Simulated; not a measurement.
# Ce8Sb4, PBE: a self-consistent calculation at fixed positions

Program: an electronic-structure code (development build), plane waves with its own PAW datasets. The cell matches entry 8100588 of the Crystallography Open Database, at 0.989 times its volume per atom.

## Input

Lengths are in Å, energies in eV and positions fractional. Keys for the starting density, mixing and convergence are left out.

```yaml
crystal:
  lattice:
    - [-4.52080297, 4.52080297, 17.79331466]
    - [2.26040149, -2.26040149, 8.89665733]
    - [2.26040149, 2.26040149, -8.89665733]
  atoms:
    - { symbol: Ce, position: [0.25, 0.0, 0.5] }
    - { symbol: Ce, position: [0.75, 0.0, 0.5] }
    - { symbol: Ce, position: [0.0, 0.5, 0.5] }
    - { symbol: Ce, position: [0.5, 0.5, 0.5] }
    - { symbol: Ce, position: [0.089515, 0.17903, 0.0] }
    - { symbol: Ce, position: [0.589515, 0.17903, 0.0] }
    - { symbol: Ce, position: [0.410485, 0.82097, 0.0] }
    - { symbol: Ce, position: [0.910485, 0.82097, 0.0] }
    - { symbol: Sb, position: [0.181235, 0.36247, 0.0] }
    - { symbol: Sb, position: [0.681235, 0.36247, 0.0] }
    - { symbol: Sb, position: [0.318765, 0.63753, 0.0] }
    - { symbol: Sb, position: [0.818765, 0.63753, 0.0] }
kpoints:
  mp_grid: { grid: [2, 4, 6], shift: [0.5, 0.5, 0.5] }
magnetization:
  spin_polarized: true
scf:
  occupations: { method: fermi_dirac }
hamiltonian:
  pseudopotentials: { kind: paw }
  xc: pbe
basis:
  ecutwfc: 420
```

## Result

- Free energy: -78552.4529 eV per cell, -6546.0377 eV per atom (its zero depends on the PAW datasets)
- Energy extrapolated to zero smearing: -78551.6504 eV per cell
- Valence electrons: 156
- k-points at the start of the run: 24
- Spin: collinear
- Total spin moment of the cell: about 7.5 μB

Electrons near each atom are the smooth valence density's integral over a sphere (radii in Å: Ce 1.40, Sb 1.40). The spheres may overlap, only waves up to 11 Å⁻¹ are summed, and the values aren't ionic charges. The spin moments are the program's own, from other spheres that don't overlap.

| Atom | Electrons | Spin moment, μB |
|---|---|---|
| Ce 1 | 9.49 | 0.55 |
| Ce 2 | 9.49 | 0.55 |
| Ce 3 | 9.49 | 0.55 |
| Ce 4 | 9.49 | 0.55 |
| Ce 5 | 9.30 | 1.00 |
| Ce 6 | 9.30 | 1.00 |
| Ce 7 | 9.30 | 1.00 |
| Ce 8 | 9.30 | 1.00 |
| Sb 9 | 13.25 | -0.03 |
| Sb 10 | 13.25 | -0.03 |
| Sb 11 | 13.25 | -0.03 |
| Sb 12 | 13.25 | -0.03 |

Long-wave Fourier components of the smooth valence density, as its integral over the cell times exp(-iG·r), in electrons:

| h k l | d, Å | Re | Im |
|---|---|---|---|
| 2 1 -1 | 8.897 | 7.16 | 0.00 |
| 4 2 -2 | 4.448 | -20.1 | 0.00 |
| 0 1 0 | 4.382 | -17.0 | 0.00 |
| 2 0 -1 | 4.382 | -17.0 | 0.00 |
| 0 1 -1 | 4.382 | -17.0 | 0.00 |
| 2 0 0 | 4.382 | -17.0 | 0.00 |
| 4 1 -2 | 3.595 | 11.9 | 0.00 |
| 2 2 -1 | 3.595 | 11.9 | 0.00 |
| 2 2 -2 | 3.595 | 11.9 | 0.00 |
| 4 1 -1 | 3.595 | 11.9 | 0.00 |
| 0 0 1 | 3.197 | 37.6 | 0.00 |
| 2 -1 0 | 3.197 | 37.6 | 0.00 |
| 2 1 -2 | 3.008 | -35.2 | 0.00 |
| 0 2 -1 | 3.008 | -35.1 | 0.00 |

This state isn't known to be the ground state. An open f shell has many self-consistent states, and a run often ends in a higher one.
